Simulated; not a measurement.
# Ba2Te2Ag2, a composed functional +U: a self-consistent calculation at fixed positions

Program: an electronic-structure code (development build), plane waves with its own PAW datasets. The cell is a known structure type with other elements put in, at an estimated volume. It was generated, and needn't be a real material.

## Input

Lengths are in Å, energies in eV and positions fractional. Keys for the starting density, mixing and convergence are left out.

```yaml
crystal:
  lattice:
    - [2.406354, 4.167927, 0.0]
    - [-2.406354, 4.167927, 0.0]
    - [0.0, 0.0, 9.449864]
  atoms:
    - { symbol: Ba, position: [0.0, 0.0, 0.0] }
    - { symbol: Ba, position: [0.0, 0.0, 0.5] }
    - { symbol: Te, position: [0.3333, 0.3334, 0.25] }
    - { symbol: Te, position: [0.6666, 0.6667, 0.75] }
    - { symbol: Ag, position: [0.3333, 0.3334, 0.75] }
    - { symbol: Ag, position: [0.6666, 0.6667, 0.25] }
kpoints:
  mp_grid: { grid: [4, 4, 2], shift: [0.0, 0.0, 0.5] }
magnetization:
  spin_polarized: false
scf:
  occupations: { method: fermi_dirac }
  lower_state_search: "off"
hamiltonian:
  pseudopotentials: { kind: paw }
  xc:
    exchange: { pbe: { weight: 1.0, kappa: 0.692, mu: 0.1153 } }
    correlation: pbe
  hubbard:
    projectors: all-electron-ortho-atomic
    sites: [{ species: Ag, l: d, u_eff: 2.57 }]
basis:
  ecutwfc: 420
```

## Result

- Free energy: -40466.7297 eV per cell, -6744.4550 eV per atom (its zero depends on the PAW datasets)
- Energy extrapolated to zero smearing: -40466.6608 eV per cell
- Valence electrons: 90
- k-points at the start of the run: 7
- Spin: not polarised

Electrons near each atom are the smooth valence density's integral over a sphere (radii in Å: Ba 1.40, Te 1.40, Ag 1.40). The spheres may overlap, only waves up to 11 Å⁻¹ are summed, and the values aren't ionic charges.

| Atom | Electrons |
|---|---|
| Ba 1 | 7.35 |
| Ba 2 | 7.35 |
| Te 3 | 14.14 |
| Te 4 | 14.14 |
| Ag 5 | 18.10 |
| Ag 6 | 18.10 |

Eigenvalues of the Hubbard occupation matrices (for one spin):

- Ag 5 4d: 0.99 0.99 0.99 0.99 0.99
- Ag 6 4d: 0.99 0.99 0.99 0.99 0.99

Long-wave Fourier components of the smooth valence density, as its integral over the cell times exp(-iG·r), in electrons:

| h k l | d, Å | Re | Im |
|---|---|---|---|
| 0 0 2 | 4.725 | -44.8 | 0.00 |
| 0 1 0 | 4.168 | -16.2 | 0.01 |
| 1 0 0 | 4.168 | -16.2 | -0.01 |
| 1 1 0 | 4.168 | -16.2 | 0.00 |
| 0 1 1 | 3.813 | 5.81 | 0.00 |
| 0 1 -1 | 3.813 | -5.81 | 0.00 |
| 1 0 1 | 3.813 | 5.81 | 0.00 |
| 1 0 -1 | 3.813 | -5.81 | 0.00 |
| 1 1 1 | 3.813 | -5.81 | 0.00 |
| 1 1 -1 | 3.813 | 5.81 | 0.00 |
| 0 1 2 | 3.126 | 29.9 | -0.01 |
| 0 1 -2 | 3.126 | 29.9 | -0.01 |
| 1 0 2 | 3.126 | 29.9 | 0.01 |
| 1 0 -2 | 3.126 | 29.9 | 0.01 |

This state isn't known to be the ground state.
